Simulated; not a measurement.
# C2NH7, r2SCAN: a self-consistent calculation at fixed positions

Program: an electronic-structure code (development build), plane waves with its own PAW datasets. The system is an isolated atom, molecule or cluster in a periodic box.

## Input

Lengths are in Å, energies in eV and positions fractional. Keys for the starting density, mixing and convergence are left out.

```yaml
crystal:
  lattice:
    - [14.799238, 0.0, 0.0]
    - [0.0, 14.560313, 0.0]
    - [0.0, 0.0, 14.309415]
  atoms:
    - { symbol: C, position: [0.537483467, 0.539661809, 0.471223409] }
    - { symbol: "N", position: [0.522162429, 0.461049517, 0.531853141] }
    - { symbol: C, position: [0.42513408, 0.455216192, 0.550163451] }
    - { symbol: H, position: [0.608442682, 0.549468536, 0.455053486] }
    - { symbol: H, position: [0.509521415, 0.602017492, 0.502417839] }
    - { symbol: H, position: [0.500693628, 0.527408941, 0.404960649] }
    - { symbol: H, position: [0.551813305, 0.48151128, 0.595039351] }
    - { symbol: H, position: [0.403192696, 0.518478076, 0.580546038] }
    - { symbol: H, position: [0.391557318, 0.445605694, 0.483379608] }
    - { symbol: H, position: [0.410873425, 0.397982508, 0.592897763] }
kpoints:
  mp_grid: { grid: [1, 1, 1], shift: [0.0, 0.0, 0.0] }
magnetization:
  spin_polarized: false
scf:
  occupations: { method: fermi_dirac }
  lower_state_search: "off"
hamiltonian:
  pseudopotentials: { kind: paw }
  xc: r2scan
basis:
  ecutwfc: 500
```

## Result

- Free energy: -1000.9340 eV per cell, -100.0934 eV per atom (its zero depends on the PAW datasets)
- Energy extrapolated to zero smearing: -1000.9340 eV per cell
- Valence electrons: 20
- k-points at the start of the run: 1
- Spin: not polarised

Electrons near each atom are the smooth valence density's integral over a sphere (radii in Å: C 1.06, N 1.02, H 0.66). The spheres may overlap, only waves up to 11 Å⁻¹ are summed, and the values aren't ionic charges.

| Atom | Electrons |
|---|---|
| C 1 | 4.72 |
| N 2 | 5.48 |
| C 3 | 4.79 |
| H 4 | 0.89 |
| H 5 | 0.89 |
| H 6 | 0.87 |
| H 7 | 0.93 |
| H 8 | 0.92 |
| H 9 | 0.89 |
| H 10 | 0.93 |

Long-wave Fourier components of the smooth valence density, as its integral over the cell times exp(-iG·r), in electrons:

| h k l | d, Å | Re | Im |
|---|---|---|---|
| 1 0 0 | 14.799 | -18.2 | -0.85 |
| 0 1 0 | 14.560 | -18.6 | -1.26 |
| 0 0 1 | 14.309 | -18.6 | 2.09 |
| 1 1 0 | 10.379 | 15.9 | 1.78 |
| 1 -1 0 | 10.379 | 18.1 | -0.32 |
| 1 0 1 | 10.287 | 18.0 | -1.14 |
| 1 0 -1 | 10.287 | 15.9 | 2.51 |
| 0 1 1 | 10.206 | 18.5 | -0.80 |
| 0 1 -1 | 10.206 | 16.1 | 3.03 |
| 1 1 1 | 8.402 | -16.8 | 0.03 |
| 1 1 -1 | 8.402 | -12.8 | -3.08 |
| 1 -1 1 | 8.402 | -16.7 | 2.13 |
| 1 -1 -1 | 8.402 | -16.9 | -1.45 |
| 2 0 0 | 7.400 | 13.6 | 0.96 |

This state isn't known to be the ground state.
